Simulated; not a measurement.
# Co3B2Ce, r2SCAN with spin-orbit coupling: a self-consistent calculation at fixed positions

Program: an electronic-structure code (development build), plane waves with its own PAW datasets. The cell matches entry 1510931 of the Crystallography Open Database, at 1.000 times its volume per atom.

## Input

Lengths are in Å, energies in eV and positions fractional. Keys for the starting density, mixing and convergence are left out.

```yaml
crystal:
  lattice:
    - [5.061, 0.0, 0.0]
    - [-2.5305, 4.38295, 0.0]
    - [0.0, 0.0, 3.038]
  atoms:
    - { symbol: Co, position: [0.5, 0.0, 0.5] }
    - { symbol: Co, position: [0.5, 0.5, 0.5] }
    - { symbol: Co, position: [0.0, 0.5, 0.5] }
    - { symbol: B, position: [0.3333, 0.6667, 0.0] }
    - { symbol: B, position: [0.6666, 0.3333, 0.0] }
    - { symbol: Ce, position: [0.0, 0.0, 0.0] }
kpoints:
  mp_grid: { grid: [4, 4, 6], shift: [0.0, 0.0, 0.5] }
magnetization:
  noncollinear: true
  spin_orbit: true
scf:
  occupations: { method: fermi_dirac }
hamiltonian:
  pseudopotentials: { kind: paw_fr }
  xc: r2scan
basis:
  ecutwfc: 500
```

## Result

- Free energy: -22280.9408 eV per cell, -3713.4901 eV per atom (its zero depends on the PAW datasets)
- Energy extrapolated to zero smearing: -22280.8739 eV per cell
- Valence electrons: 69
- k-points at the start of the run: 21
- Spin: spinor wavefunctions, with every site's spin moment under 0.01 μB

Electrons near each atom are the smooth valence density's integral over a sphere (radii in Å: Co 1.39, B 1.15, Ce 1.40). The spheres may overlap, only waves up to 11 Å⁻¹ are summed, and the values aren't ionic charges.

| Atom | Electrons |
|---|---|
| Co 1 | 17.34 |
| Co 2 | 17.33 |
| Co 3 | 17.33 |
| B 4 | 2.95 |
| B 5 | 2.95 |
| Ce 6 | 9.41 |

Long-wave Fourier components of the smooth valence density, as its integral over the cell times exp(-iG·r), in electrons:

| h k l | d, Å | Re | Im |
|---|---|---|---|
| 1 0 0 | 4.383 | -9.32 | 0.00 |
| 1 -1 0 | 4.383 | -9.32 | 0.00 |
| 0 1 0 | 4.383 | -9.32 | 0.00 |
| 0 0 1 | 3.038 | -30.7 | 0.00 |
| 2 -1 0 | 2.530 | -6.41 | 0.00 |
| 1 1 0 | 2.530 | -6.41 | 0.00 |
| 1 -2 0 | 2.530 | -6.41 | 0.00 |
| 1 0 1 | 2.497 | 13.4 | 0.00 |
| 1 0 -1 | 2.497 | 13.4 | 0.00 |
| 1 -1 1 | 2.497 | 13.4 | 0.00 |
| 1 -1 -1 | 2.497 | 13.4 | 0.00 |
| 0 1 1 | 2.497 | 13.4 | 0.00 |
| 0 1 -1 | 2.497 | 13.4 | 0.00 |
| 2 0 0 | 2.192 | 32.2 | 0.00 |

A later search on this cell and these settings reached a state 10 meV per atom lower, so the state above isn't the ground state. An open f shell has many self-consistent states, and a run often ends in a higher one.
